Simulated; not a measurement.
# Sb2FeDy6, PBE: a self-consistent calculation at fixed positions

Program: an electronic-structure code (development build), plane waves with its own PAW datasets. The cell is strained, with displaced atoms. It was generated, and needn't be a real material.

## Input

Lengths are in Å, energies in eV and positions fractional. Keys for the starting density, mixing and convergence are left out.

```yaml
crystal:
  lattice:
    - [4.189454, 7.357595, 0.055433]
    - [-4.119012, 7.316925, -0.015076]
    - [0.035965, 0.011885, 4.309931]
  atoms:
    - { symbol: Sb, position: [0.324595, 0.35059, 0.004703] }
    - { symbol: Sb, position: [0.676008, 0.662313, 0.017875] }
    - { symbol: Fe, position: [0.001431, 0.000649, 0.550127] }
    - { symbol: Dy, position: [0.58365, 0.40876, 0.497373] }
    - { symbol: Dy, position: [0.411285, 0.002156, 0.449137] }
    - { symbol: Dy, position: [0.993894, 0.582919, 0.525952] }
    - { symbol: Dy, position: [0.264368, 0.73515, 0.008624] }
    - { symbol: Dy, position: [0.771374, 0.98447, 0.023013] }
    - { symbol: Dy, position: [0.024415, 0.221392, 0.02201] }
kpoints:
  mp_grid: { grid: [3, 3, 4], shift: [0.5, 0.0, 0.0] }
magnetization:
  spin_polarized: false
scf:
  occupations: { method: fermi_dirac }
  lower_state_search: "off"
hamiltonian:
  pseudopotentials: { kind: paw }
  xc: pbe
basis:
  ecutwfc: 420
```

## Result

- Free energy: -81064.8364 eV per cell, -9007.2040 eV per atom (its zero depends on the PAW datasets)
- Energy extrapolated to zero smearing: -81062.5246 eV per cell
- Valence electrons: 166
- k-points at the start of the run: 19
- Spin: not polarised

Electrons near each atom are the smooth valence density's integral over a sphere (radii in Å: Sb 1.40, Fe 1.40, Dy 1.40). The spheres may overlap, only waves up to 11 Å⁻¹ are summed, and the values aren't ionic charges.

| Atom | Electrons |
|---|---|
| Sb 1 | 13.26 |
| Sb 2 | 13.24 |
| Fe 3 | 15.38 |
| Dy 4 | 17.85 |
| Dy 5 | 17.85 |
| Dy 6 | 17.86 |
| Dy 7 | 17.93 |
| Dy 8 | 17.90 |
| Dy 9 | 17.92 |

Long-wave Fourier components of the smooth valence density, as its integral over the cell times exp(-iG·r), in electrons:

| h k l | d, Å | Re | Im |
|---|---|---|---|
| 1 1 0 | 7.337 | 7.69 | 0.31 |
| 1 0 0 | 7.259 | 8.72 | -2.79 |
| 0 1 0 | 7.199 | 6.81 | 1.49 |
| 0 0 1 | 4.309 | 10.5 | -5.24 |
| 2 1 0 | 4.233 | -3.06 | -1.88 |
| 1 2 0 | 4.197 | 0.88 | -4.30 |
| 1 -1 0 | 4.154 | 10.2 | 2.97 |
| 1 0 1 | 3.734 | 2.50 | 6.05 |
| 1 1 1 | 3.725 | -1.13 | 5.89 |
| 0 1 -1 | 3.717 | 4.00 | 7.06 |
| 1 1 -1 | 3.707 | 6.90 | -4.95 |
| 0 1 1 | 3.678 | 0.86 | -0.87 |
| 1 0 -1 | 3.678 | 3.66 | -11.7 |
| 2 2 0 | 3.668 | 16.8 | 3.26 |

This state isn't known to be the ground state.
